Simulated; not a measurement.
# Ni2S2Cs, PBE: a self-consistent calculation at fixed positions

Program: an electronic-structure code (development build), plane waves with its own PAW datasets. The cell is a known structure type with other elements put in, then strained and with its atoms displaced. It was generated, and needn't be a real material.

## Input

Lengths are in Å, energies in eV and positions fractional. Keys for the starting density, mixing and convergence are left out.

```yaml
crystal:
  lattice:
    - [-0.064321, 4.063878, 0.050371]
    - [4.012261, -0.064321, -0.022665]
    - [2.012133, 1.914964, -7.134064]
  atoms:
    - { symbol: Ni, position: [0.75355, 0.248366, 0.485784] }
    - { symbol: Ni, position: [0.205296, 0.771784, 0.499102] }
    - { symbol: S, position: [0.368274, 0.384282, 0.279918] }
    - { symbol: S, position: [0.617452, 0.671405, 0.727785] }
    - { symbol: Cs, position: [0.981598, 0.955818, 0.017149] }
kpoints:
  mp_grid: { grid: [5, 5, 3], shift: [0.5, 0.0, 0.0] }
magnetization:
  spin_polarized: false
scf:
  occupations: { method: fermi_dirac }
  lower_state_search: "off"
hamiltonian:
  pseudopotentials: { kind: paw }
  xc: pbe
basis:
  ecutwfc: 420
```

## Result

- Free energy: -19155.5366 eV per cell, -3831.1073 eV per atom (its zero depends on the PAW datasets)
- Energy extrapolated to zero smearing: -19155.3687 eV per cell
- Valence electrons: 57
- k-points at the start of the run: 38
- Spin: not polarised

Electrons near each atom are the smooth valence density's integral over a sphere (radii in Å: Ni 1.38, S 1.32, Cs 1.40). The spheres may overlap, only waves up to 11 Å⁻¹ are summed, and the values aren't ionic charges.

| Atom | Electrons |
|---|---|
| Ni 1 | 17.20 |
| Ni 2 | 17.16 |
| S 3 | 5.24 |
| S 4 | 5.17 |
| Cs 5 | 6.71 |

Long-wave Fourier components of the smooth valence density, as its integral over the cell times exp(-iG·r), in electrons:

| h k l | d, Å | Re | Im |
|---|---|---|---|
| 0 0 1 | 7.146 | -28.5 | -2.32 |
| 1 0 0 | 3.932 | 3.77 | 0.89 |
| 1 0 1 | 3.882 | -3.03 | -0.65 |
| 0 1 1 | 3.872 | -3.89 | 1.79 |
| 0 1 0 | 3.851 | 2.04 | 1.89 |
| 0 0 2 | 3.573 | 26.4 | 2.22 |
| 1 0 -1 | 3.128 | 2.32 | 0.58 |
| 0 1 2 | 3.084 | 11.9 | -0.66 |
| 1 0 2 | 3.055 | 9.66 | 0.10 |
| 0 1 -1 | 3.053 | 6.58 | 0.55 |
| 1 -1 0 | 2.900 | -18.0 | -4.36 |
| 1 1 1 | 2.810 | -19.0 | -2.98 |
| 1 -1 -1 | 2.711 | 26.8 | 3.43 |
| 1 -1 1 | 2.664 | 25.4 | 5.15 |

This state isn't known to be the ground state.
